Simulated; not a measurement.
# Pb4O2FSeCl2, r2SCAN: a self-consistent calculation at fixed positions

Program: an electronic-structure code (development build), plane waves with its own PAW datasets. The cell is a crystal's, with a point defect. It was generated, and needn't be a real material.

## Input

Lengths are in Å, energies in eV and positions fractional. Keys for the starting density, mixing and convergence are left out.

```yaml
crystal:
  lattice:
    - [-6.043655, 0.046159, -0.053308]
    - [0.046159, -6.103589, -0.044172]
    - [0.035353, 3.100212, 6.611649]
  atoms:
    - { symbol: Pb, position: [0.808941, 0.926946, 0.281442] }
    - { symbol: Pb, position: [0.217088, 0.353995, 0.27664] }
    - { symbol: Pb, position: [0.800148, 0.567269, 0.694589] }
    - { symbol: Pb, position: [0.279629, 0.125798, 0.696793] }
    - { symbol: O, position: [0.972559, 0.221597, 0.501294] }
    - { symbol: O, position: [0.985704, 0.760851, 0.498344] }
    - { symbol: F, position: [0.532106, 0.281539, 0.506497] }
    - { symbol: Se, position: [0.49676, 0.772879, 0.458961] }
    - { symbol: Cl, position: [0.759936, 0.226589, 0.965677] }
    - { symbol: Cl, position: [0.215375, 0.781258, 0.985514] }
kpoints:
  mp_grid: { grid: [3, 3, 3], shift: [0.0, 0.0, 0.0] }
magnetization:
  spin_polarized: false
scf:
  occupations: { method: tetrahedron }
  lower_state_search: "off"
hamiltonian:
  pseudopotentials: { kind: paw }
  xc: r2scan
basis:
  ecutwfc: 500
```

## Result

- Free energy: -57278.3139 eV per cell, -5727.8314 eV per atom (its zero depends on the PAW datasets)
- Valence electrons: 105
- k-points at the start of the run: 14
- Spin: not polarised

Electrons near each atom are the smooth valence density's integral over a sphere (radii in Å: Pb 1.40, O 0.95, F 0.96, Se 1.40, Cl 1.28). The spheres may overlap, only waves up to 11 Å⁻¹ are summed, and the values aren't ionic charges.

| Atom | Electrons |
|---|---|
| Pb 1 | 12.01 |
| Pb 2 | 11.74 |
| Pb 3 | 11.85 |
| Pb 4 | 11.87 |
| O 5 | 5.68 |
| O 6 | 5.47 |
| F 7 | 6.72 |
| Se 8 | 15.13 |
| Cl 9 | 6.15 |
| Cl 10 | 6.17 |

Long-wave Fourier components of the smooth valence density, as its integral over the cell times exp(-iG·r), in electrons:

| h k l | d, Å | Re | Im |
|---|---|---|---|
| 0 0 1 | 6.588 | -32.3 | -2.50 |
| 1 0 0 | 6.042 | 0.02 | 1.88 |
| 0 1 -1 | 5.569 | -4.02 | -0.04 |
| 0 1 0 | 5.506 | 5.04 | 0.42 |
| 1 0 -1 | 4.493 | 9.25 | -1.44 |
| 1 0 1 | 4.414 | 7.36 | -3.63 |
| 1 -1 0 | 4.114 | 9.24 | 1.97 |
| 1 -1 1 | 4.108 | 20.7 | -11.6 |
| 1 1 -1 | 4.082 | -8.10 | 10.6 |
| 1 1 0 | 4.027 | -11.3 | -4.97 |
| 0 1 -2 | 3.590 | 8.29 | 6.18 |
| 0 1 1 | 3.540 | 3.23 | -8.86 |
| 0 0 2 | 3.294 | 4.98 | 3.16 |
| 1 1 -2 | 3.094 | 30.4 | -12.3 |

This state isn't known to be the ground state.
